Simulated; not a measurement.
# PtMg, PBEsol: a self-consistent calculation at fixed positions

Program: an electronic-structure code (development build), plane waves with its own PAW datasets. The cell is a known structure type with other elements put in, then strained and with its atoms displaced. It was generated, and needn't be a real material.

## Input

Lengths are in Å, energies in eV and positions fractional. Keys for the starting density, mixing and convergence are left out.

```yaml
crystal:
  lattice:
    - [3.171192, 0.0476, -0.019084]
    - [0.0476, 3.204476, -0.112564]
    - [-0.019084, -0.112564, 3.244641]
  atoms:
    - { symbol: Pt, position: [0.513581, 0.530649, 0.490948] }
    - { symbol: Mg, position: [0.997898, 0.998117, 0.010926] }
kpoints:
  mp_grid: { grid: [6, 6, 6], shift: [0.5, 0.5, 0.0] }
magnetization:
  spin_polarized: false
scf:
  occupations: { method: fermi_dirac }
  lower_state_search: "off"
hamiltonian:
  pseudopotentials: { kind: paw }
  xc: pbesol
basis:
  ecutwfc: 420
```

## Result

- Free energy: -14297.3535 eV per cell, -7148.6768 eV per atom (its zero depends on the PAW datasets)
- Energy extrapolated to zero smearing: -14297.3443 eV per cell
- Valence electrons: 28
- k-points at the start of the run: 108
- Spin: not polarised

Electrons near each atom are the smooth valence density's integral over a sphere (radii in Å: Pt 1.40, Mg 1.40). The spheres may overlap, only waves up to 11 Å⁻¹ are summed, and the values aren't ionic charges.

| Atom | Electrons |
|---|---|
| Pt 1 | 16.94 |
| Mg 2 | 9.25 |

Long-wave Fourier components of the smooth valence density, as its integral over the cell times exp(-iG·r), in electrons:

| h k l | d, Å | Re | Im |
|---|---|---|---|
| 0 0 1 | 3.239 | -4.26 | -1.18 |
| 0 1 0 | 3.198 | -3.98 | 2.31 |
| 1 0 0 | 3.170 | -4.09 | 1.08 |
| 0 1 -1 | 2.359 | 14.2 | -1.52 |
| 1 1 0 | 2.285 | 13.8 | -2.00 |
| 1 0 -1 | 2.277 | 13.9 | -0.60 |
| 1 0 1 | 2.254 | 13.8 | -0.56 |
| 1 -1 0 | 2.219 | 13.6 | 0.81 |
| 0 1 1 | 2.200 | 13.4 | -1.35 |
| 1 1 -1 | 1.919 | 0.01 | 2.47 |
| 1 -1 1 | 1.867 | -0.03 | -1.28 |
| 1 1 1 | 1.819 | 0.22 | 0.92 |
| 1 -1 -1 | 1.796 | 0.17 | 0.11 |
| 0 0 2 | 1.619 | 8.91 | -0.21 |

This state isn't known to be the ground state.
